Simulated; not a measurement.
# O2SeDy2, a composed functional: a self-consistent calculation at fixed positions

Program: an electronic-structure code (development build), plane waves with its own PAW datasets. The cell is a known structure type with other elements put in, at an estimated volume. It was generated, and needn't be a real material.

## Input

Lengths are in Å, energies in eV and positions fractional. Keys for the starting density, mixing and convergence are left out.

```yaml
crystal:
  lattice:
    - [1.980166, 3.429748, 0.0]
    - [-1.980166, 3.429748, 0.0]
    - [0.0, 0.0, 6.959226]
  atoms:
    - { symbol: O, position: [0.3333, 0.3334, 0.62] }
    - { symbol: O, position: [0.6667, 0.6666, 0.38] }
    - { symbol: Se, position: [0.0, 0.0, 0.0] }
    - { symbol: Dy, position: [0.3333, 0.3334, 0.29] }
    - { symbol: Dy, position: [0.6667, 0.6666, 0.71] }
kpoints:
  mp_grid: { grid: [5, 5, 3], shift: [0.0, 0.0, 0.0] }
magnetization:
  spin_polarized: false
scf:
  occupations: { method: fermi_dirac }
  lower_state_search: "off"
hamiltonian:
  pseudopotentials: { kind: paw }
  xc:
    exchange: { pbe: { weight: 1.0, kappa: 0.522, mu: 0.1053 } }
    correlation: pbe
basis:
  ecutwfc: 420
```

## Result

- Free energy: -27436.0004 eV per cell, -5487.2001 eV per atom (its zero depends on the PAW datasets)
- Energy extrapolated to zero smearing: -27435.2695 eV per cell
- Valence electrons: 68
- k-points at the start of the run: 24
- Spin: not polarised

Electrons near each atom are the smooth valence density's integral over a sphere (radii in Å: O 0.95, Se 1.40, Dy 1.40). The spheres may overlap, only waves up to 11 Å⁻¹ are summed, and the values aren't ionic charges.

| Atom | Electrons |
|---|---|
| O 1 | 5.59 |
| O 2 | 5.59 |
| Se 3 | 14.98 |
| Dy 4 | 17.85 |
| Dy 5 | 17.85 |

Long-wave Fourier components of the smooth valence density, as its integral over the cell times exp(-iG·r), in electrons:

| h k l | d, Å | Re | Im |
|---|---|---|---|
| 0 0 1 | 6.959 | -2.48 | 0.00 |
| 0 0 2 | 3.480 | -11.8 | 0.00 |
| 0 1 0 | 3.430 | -6.89 | 0.00 |
| 1 1 0 | 3.430 | -6.87 | 0.00 |
| 1 0 0 | 3.430 | -6.87 | 0.00 |
| 0 1 1 | 3.076 | 1.56 | 0.00 |
| 0 1 -1 | 3.076 | 33.7 | 0.00 |
| 1 1 1 | 3.076 | 33.7 | 0.00 |
| 1 1 -1 | 3.076 | 1.55 | 0.00 |
| 1 0 1 | 3.076 | 1.55 | 0.00 |
| 1 0 -1 | 3.076 | 33.7 | 0.00 |
| 0 1 2 | 2.443 | 20.8 | 0.00 |
| 0 1 -2 | 2.443 | 16.1 | 0.00 |
| 1 0 2 | 2.443 | 20.8 | 0.00 |

This state isn't known to be the ground state.
